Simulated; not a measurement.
# Br4Rb2I2C, PBE: a self-consistent calculation at fixed positions

Program: an electronic-structure code (development build), plane waves with its own PAW datasets. The cell is a crystal's, with a point defect. It was generated, and needn't be a real material.

## Input

Lengths are in Å, energies in eV and positions fractional. Keys for the starting density, mixing and convergence are left out.

```yaml
crystal:
  lattice:
    - [-4.129096, 4.138435, 4.430271]
    - [4.134672, -4.131656, 4.42915]
    - [4.137425, 4.139984, -4.423953]
  atoms:
    - { symbol: Br, position: [0.231656, 0.214977, 0.462576] }
    - { symbol: Br, position: [0.193698, 0.797058, 0.001319] }
    - { symbol: Br, position: [0.781917, 0.787528, 0.607378] }
    - { symbol: Br, position: [0.774723, 0.194158, 0.987453] }
    - { symbol: Rb, position: [0.249882, 0.765153, 0.525984] }
    - { symbol: Rb, position: [0.798695, 0.258725, 0.491659] }
    - { symbol: I, position: [0.328444, 0.333081, 0.00686] }
    - { symbol: I, position: [0.670406, 0.639605, 0.995782] }
    - { symbol: C, position: [0.968654, 0.980732, 0.002088] }
kpoints:
  mp_grid: { grid: [3, 3, 3], shift: [0.0, 0.0, 0.5] }
magnetization:
  spin_polarized: false
scf:
  occupations: { method: fermi_dirac }
  lower_state_search: "off"
hamiltonian:
  pseudopotentials: { kind: paw }
  xc: pbe
basis:
  ecutwfc: 420
```

## Result

- Free energy: -32945.6893 eV per cell, -3660.6321 eV per atom (its zero depends on the PAW datasets)
- Energy extrapolated to zero smearing: -32945.5785 eV per cell
- Valence electrons: 84
- k-points at the start of the run: 14
- Spin: not polarised

Electrons near each atom are the smooth valence density's integral over a sphere (radii in Å: Br 1.40, Rb 1.40, I 1.40, C 1.06). The spheres may overlap, only waves up to 11 Å⁻¹ are summed, and the values aren't ionic charges.

| Atom | Electrons |
|---|---|
| Br 1 | 6.00 |
| Br 2 | 6.00 |
| Br 3 | 6.00 |
| Br 4 | 6.01 |
| Rb 5 | 7.44 |
| Rb 6 | 7.44 |
| I 7 | 14.96 |
| I 8 | 14.95 |
| C 9 | 3.04 |

Long-wave Fourier components of the smooth valence density, as its integral over the cell times exp(-iG·r), in electrons:

| h k l | d, Å | Re | Im |
|---|---|---|---|
| 1 0 0 | 6.053 | -3.88 | 0.41 |
| 0 1 0 | 6.050 | -6.85 | -1.03 |
| 0 1 -1 | 6.044 | -5.60 | -0.47 |
| 1 0 -1 | 6.042 | -6.80 | 1.77 |
| 0 0 1 | 5.857 | 19.8 | 3.03 |
| 1 -1 0 | 5.846 | 20.2 | -2.10 |
| 1 1 -1 | 4.430 | -2.65 | 4.21 |
| 1 -1 1 | 4.139 | 23.3 | -2.38 |
| 1 -1 -1 | 4.136 | 23.6 | -3.42 |
| 1 1 0 | 3.537 | 2.16 | -1.12 |
| 2 0 -1 | 3.531 | -1.08 | -1.50 |
| 0 2 -1 | 3.530 | 4.86 | -0.49 |
| 1 1 -2 | 3.530 | 1.38 | -3.46 |
| 1 0 1 | 3.420 | -11.8 | 1.86 |

This state isn't known to be the ground state.
